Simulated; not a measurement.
# Fe3Ga, a composed functional: a self-consistent calculation at fixed positions

Program: an electronic-structure code (development build), plane waves with its own PAW datasets. The cell matches entry 1525230 of the Crystallography Open Database, at 1.014 times its volume per atom.

## Input

Lengths are in Å, energies in eV and positions fractional. Keys for the starting density, mixing and convergence are left out.

```yaml
crystal:
  lattice:
    - [3.718529, 0.0, 0.0]
    - [0.0, 3.718529, 0.0]
    - [0.0, 0.0, 3.718529]
  atoms:
    - { symbol: Fe, position: [0.0, 0.5, 0.5] }
    - { symbol: Fe, position: [0.5, 0.0, 0.5] }
    - { symbol: Fe, position: [0.5, 0.5, 0.0] }
    - { symbol: Ga, position: [0.0, 0.0, 0.0] }
kpoints:
  mp_grid: { grid: [5, 5, 5], shift: [0.0, 0.0, 0.0] }
magnetization:
  spin_polarized: false
scf:
  occupations: { method: gaussian, width: 0.1232 }
  lower_state_search: "off"
hamiltonian:
  pseudopotentials: { kind: paw }
  xc: { exchange: rpbe, correlation: pbe }
basis:
  ecutwfc: 420
```

## Result

- Free energy: -17242.9501 eV per cell, -4310.7375 eV per atom (its zero depends on the PAW datasets)
- Energy extrapolated to zero smearing: -17242.8950 eV per cell
- Valence electrons: 61
- k-points at the start of the run: 10
- Spin: not polarised

Electrons near each atom are the smooth valence density's integral over a sphere (radii in Å: Fe 1.40, Ga 1.40). The spheres may overlap, only waves up to 11 Å⁻¹ are summed, and the values aren't ionic charges.

| Atom | Electrons |
|---|---|
| Fe 1 | 15.72 |
| Fe 2 | 15.72 |
| Fe 3 | 15.72 |
| Ga 4 | 12.37 |

Long-wave Fourier components of the smooth valence density, as its integral over the cell times exp(-iG·r), in electrons:

| h k l | d, Å | Re | Im |
|---|---|---|---|
| 0 0 1 | 3.719 | -2.66 | 0.00 |
| 0 1 0 | 3.719 | -2.66 | 0.00 |
| 1 0 0 | 3.719 | -2.66 | 0.00 |
| 0 1 1 | 2.629 | -2.11 | 0.00 |
| 0 1 -1 | 2.629 | -2.11 | 0.00 |
| 1 0 1 | 2.629 | -2.11 | 0.00 |
| 1 0 -1 | 2.629 | -2.11 | 0.00 |
| 1 1 0 | 2.629 | -2.11 | 0.00 |
| 1 -1 0 | 2.629 | -2.11 | 0.00 |
| 1 1 1 | 2.147 | 34.1 | 0.00 |
| 1 1 -1 | 2.147 | 34.1 | 0.00 |
| 1 -1 1 | 2.147 | 34.1 | 0.00 |
| 1 -1 -1 | 2.147 | 34.1 | 0.00 |
| 0 0 2 | 1.859 | 29.8 | 0.00 |

This state isn't known to be the ground state.
